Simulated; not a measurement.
# Hg4Br4S4Si4Hf4Pt4, r2SCAN: a self-consistent calculation at fixed positions

Program: an electronic-structure code (development build), plane waves with its own PAW datasets. The cell is a stack of two films. It was generated, and needn't be a real material.

## Input

Lengths are in Å, energies in eV and positions fractional. Keys for the starting density, mixing and convergence are left out.

```yaml
crystal:
  lattice:
    - [8.1181, -0.040579, 0.017966]
    - [-0.104302, 6.389889, 0.011285]
    - [0.028578, 0.023119, 12.892943]
  atoms:
    - { symbol: Hg, position: [0.123103, 0.153385, 0.0826] }
    - { symbol: Hg, position: [0.099515, 0.189384, 0.419583] }
    - { symbol: Hg, position: [0.693366, 0.068957, 0.275065] }
    - { symbol: Hg, position: [0.708114, 0.104913, 0.601759] }
    - { symbol: Br, position: [0.949582, 0.848866, 0.079805] }
    - { symbol: Br, position: [0.943437, 0.862039, 0.445981] }
    - { symbol: Br, position: [0.875578, 0.382252, 0.263492] }
    - { symbol: Br, position: [0.873985, 0.390499, 0.613219] }
    - { symbol: S, position: [0.274299, 0.466328, 0.072544] }
    - { symbol: S, position: [0.265176, 0.472321, 0.441269] }
    - { symbol: S, position: [0.533247, 0.788915, 0.255579] }
    - { symbol: S, position: [0.564297, 0.779023, 0.585149] }
    - { symbol: Si, position: [0.921666, 0.460887, 0.91039] }
    - { symbol: Si, position: [0.42423, 0.422355, 0.770001] }
    - { symbol: Si, position: [0.166358, 0.968035, 0.898691] }
    - { symbol: Si, position: [0.666002, 0.953777, 0.77281] }
    - { symbol: Hf, position: [0.467754, 0.748069, 0.906094] }
    - { symbol: Hf, position: [0.004044, 0.176506, 0.780489] }
    - { symbol: Hf, position: [0.628804, 0.202617, 0.920755] }
    - { symbol: Hf, position: [0.119642, 0.649552, 0.777608] }
    - { symbol: Pt, position: [0.868004, 0.821276, 0.910933] }
    - { symbol: Pt, position: [0.372007, 0.047667, 0.770934] }
    - { symbol: Pt, position: [0.221671, 0.301307, 0.900365] }
    - { symbol: Pt, position: [0.73648, 0.540002, 0.75835] }
kpoints:
  mp_grid: { grid: [3, 3, 2], shift: [0.0, 0.5, 0.5] }
magnetization:
  spin_polarized: false
scf:
  occupations: { method: fermi_dirac, width: 0.1057 }
  lower_state_search: "off"
hamiltonian:
  pseudopotentials: { kind: paw }
  xc: r2scan
basis:
  ecutwfc: 500
```

## Result

- Free energy: -185736.9404 eV per cell, -7739.0392 eV per atom (its zero depends on the PAW datasets)
- Energy extrapolated to zero smearing: -185736.6978 eV per cell
- Valence electrons: 324
- k-points at the start of the run: 9
- Spin: not polarised

Electrons near each atom are the smooth valence density's integral over a sphere (radii in Å: Hg 1.40, Br 1.40, S 1.32, Si 1.40, Hf 1.40, Pt 1.40). The spheres may overlap, only waves up to 11 Å⁻¹ are summed, and the values aren't ionic charges.

| Atom | Electrons |
|---|---|
| Hg 1 | 18.80 |
| Hg 2 | 18.71 |
| Hg 3 | 18.72 |
| Hg 4 | 18.90 |
| Br 5 | 6.38 |
| Br 6 | 6.11 |
| Br 7 | 6.10 |
| Br 8 | 6.49 |
| S 9 | 5.28 |
| S 10 | 5.18 |
| S 11 | 5.22 |
| S 12 | 5.10 |
| Si 13 | 3.69 |
| Si 14 | 3.48 |
| Si 15 | 4.29 |
| Si 16 | 3.71 |
| Hf 17 | 23.83 |
| Hf 18 | 24.21 |
| Hf 19 | 23.80 |
| Hf 20 | 23.92 |
| Pt 21 | 17.30 |
| Pt 22 | 17.23 |
| Pt 23 | 17.57 |
| Pt 24 | 17.08 |

Long-wave Fourier components of the smooth valence density, as its integral over the cell times exp(-iG·r), in electrons:

| h k l | d, Å | Re | Im |
|---|---|---|---|
| 0 0 1 | 12.893 | 61.4 | 99.7 |
| 1 0 0 | 8.116 | 28.4 | 12.7 |
| 1 0 1 | 6.883 | -6.53 | -19.9 |
| 1 0 -1 | 6.855 | -12.3 | -19.3 |
| 0 0 2 | 6.446 | -31.8 | 78.9 |
| 0 1 0 | 6.389 | 42.4 | -42.8 |
| 0 1 1 | 5.733 | -9.75 | -4.69 |
| 0 1 -1 | 5.717 | 9.81 | 21.1 |
| 1 -1 0 | 5.073 | -1.93 | 47.2 |
| 1 0 2 | 5.059 | 6.96 | -16.6 |
| 1 0 -2 | 5.037 | -22.9 | -7.62 |
| 1 1 0 | 4.969 | -10.7 | -6.16 |
| 1 -1 -1 | 4.721 | -1.75 | 12.4 |
| 1 -1 1 | 4.721 | 31.7 | -29.8 |

This state isn't known to be the ground state.
